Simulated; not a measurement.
# La2Ge4, PBE: a self-consistent calculation at fixed positions

Program: an electronic-structure code (development build), plane waves with its own PAW datasets. The cell is a known structure type with other elements put in, then strained and with its atoms displaced. It was generated, and needn't be a real material.

## Input

Lengths are in Å, energies in eV and positions fractional. Keys for the starting density, mixing and convergence are left out.

```yaml
crystal:
  lattice:
    - [-4.683695, 2.525107, -0.044336]
    - [0.114293, 2.643154, 4.680526]
    - [4.810142, 2.743297, 0.054363]
  atoms:
    - { symbol: La, position: [0.034979, 0.959274, 0.024837] }
    - { symbol: La, position: [0.742981, 0.511037, 0.241122] }
    - { symbol: Ge, position: [0.658769, 0.033042, 0.312922] }
    - { symbol: Ge, position: [0.331671, 0.022964, 0.646343] }
    - { symbol: Ge, position: [0.11696, 0.492367, 0.915822] }
    - { symbol: Ge, position: [0.446063, 0.481248, 0.584271] }
kpoints:
  mp_grid: { grid: [5, 4, 4], shift: [0.0, 0.5, 0.0] }
magnetization:
  spin_polarized: false
scf:
  occupations: { method: gaussian, width: 0.0876 }
  lower_state_search: "off"
hamiltonian:
  pseudopotentials: { kind: paw }
  xc: pbe
basis:
  ecutwfc: 420
```

## Result

- Free energy: -29679.4721 eV per cell, -4946.5787 eV per atom (its zero depends on the PAW datasets)
- Energy extrapolated to zero smearing: -29679.4649 eV per cell
- Valence electrons: 78
- k-points at the start of the run: 40
- Spin: not polarised

Electrons near each atom are the smooth valence density's integral over a sphere (radii in Å: La 1.40, Ge 1.40). The spheres may overlap, only waves up to 11 Å⁻¹ are summed, and the values aren't ionic charges.

| Atom | Electrons |
|---|---|
| La 1 | 8.57 |
| La 2 | 8.61 |
| Ge 3 | 13.10 |
| Ge 4 | 13.06 |
| Ge 5 | 13.09 |
| Ge 6 | 13.11 |

Long-wave Fourier components of the smooth valence density, as its integral over the cell times exp(-iG·r), in electrons:

| h k l | d, Å | Re | Im |
|---|---|---|---|
| 1 0 -1 | 4.742 | -0.18 | -1.52 |
| 0 1 0 | 4.675 | -0.50 | -3.80 |
| 0 1 1 | 4.220 | -4.61 | -3.09 |
| 0 0 1 | 4.175 | -4.61 | 2.64 |
| 1 0 0 | 4.077 | -8.10 | -6.78 |
| 1 1 0 | 4.053 | -3.41 | 7.70 |
| 1 -1 -1 | 3.365 | -10.1 | 0.94 |
| 1 1 -1 | 3.294 | -9.93 | 4.46 |
| 1 -1 -2 | 2.669 | 26.1 | 19.1 |
| 1 0 -2 | 2.640 | 16.8 | -24.4 |
| 1 1 1 | 2.632 | 0.11 | 1.26 |
| 0 2 1 | 2.613 | -8.28 | 7.96 |
| 0 1 -1 | 2.581 | -6.35 | 10.1 |
| 1 -1 0 | 2.574 | -4.12 | 1.99 |

This state isn't known to be the ground state.
